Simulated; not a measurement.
# CaF6Tl, ωPBEh: a self-consistent calculation at fixed positions

Program: an electronic-structure code (development build), plane waves with its own PAW datasets. The cell is a known structure type with other elements put in, at an estimated volume. It was generated, and needn't be a real material.

## Input

Lengths are in Å, energies in eV and positions fractional. Keys for the starting density, mixing and convergence are left out.

```yaml
crystal:
  lattice:
    - [2.739431, 4.744832, 0.0]
    - [-2.739431, 4.744832, 0.0]
    - [-2.739431, 1.581607, 5.134011]
  atoms:
    - { symbol: Ca, position: [0.5, 0.0, 0.5] }
    - { symbol: F, position: [0.249, 0.846, 0.79] }
    - { symbol: F, position: [0.905, 0.459, 0.79] }
    - { symbol: F, position: [0.636, 0.115, 0.79] }
    - { symbol: F, position: [0.751, 0.154, 0.21] }
    - { symbol: F, position: [0.095, 0.541, 0.21] }
    - { symbol: F, position: [0.364, 0.885, 0.21] }
    - { symbol: Tl, position: [0.0, 0.0, 0.0] }
kpoints:
  mp_grid: { grid: [2, 3, 2], shift: [0, 0, 0] }
magnetization:
  spin_polarized: false
scf:
  occupations: { method: fermi_dirac }
hamiltonian:
  pseudopotentials: { kind: paw }
  xc: wpbeh
basis:
  ecutwfc: 420
```

## Result

The hybrid ran on the mesh above. Its free energy and density were then corrected to a 4×5×4 mesh, by adding the change that a PBE run showed between the two meshes.

- Free energy: -18104.8799 eV per cell, -2263.1100 eV per atom (its zero depends on the PAW datasets)
- Valence electrons: 65
- k-points at the start of the run: 8
- Spin: not polarised

Electrons near each atom are the smooth valence density's integral over a sphere (radii in Å: Ca 1.40, F 0.96, Tl 1.40). The spheres may overlap, only waves up to 11 Å⁻¹ are summed, and the values aren't ionic charges.

| Atom | Electrons |
|---|---|
| Ca 1 | 8.36 |
| F 2 | 6.73 |
| F 3 | 6.73 |
| F 4 | 6.73 |
| F 5 | 6.73 |
| F 6 | 6.73 |
| F 7 | 6.73 |
| Tl 8 | 11.88 |

Long-wave Fourier components of the smooth valence density, as its integral over the cell times exp(-iG·r), in electrons:

| h k l | d, Å | Re | Im |
|---|---|---|---|
| 0 0 1 | 5.134 | 12.1 | 0.00 |
| 0 1 1 | 4.535 | 4.26 | 0.00 |
| 1 1 0 | 4.535 | 4.26 | 0.00 |
| 1 0 0 | 4.535 | 4.26 | 0.00 |
| 0 1 0 | 4.040 | 19.7 | 0.00 |
| 1 0 -1 | 4.040 | 19.7 | 0.00 |
| 1 1 1 | 4.040 | 19.7 | 0.00 |
| 0 1 2 | 2.990 | 9.44 | 0.00 |
| 1 0 1 | 2.990 | 9.44 | 0.00 |
| 1 1 -1 | 2.990 | 9.44 | 0.00 |
| 1 2 1 | 2.739 | -3.53 | 0.00 |
| 1 -1 -1 | 2.739 | -3.53 | 0.00 |
| 2 1 0 | 2.739 | -3.53 | 0.00 |
| 0 1 -1 | 2.584 | 0.80 | 0.00 |

This state isn't known to be the ground state.
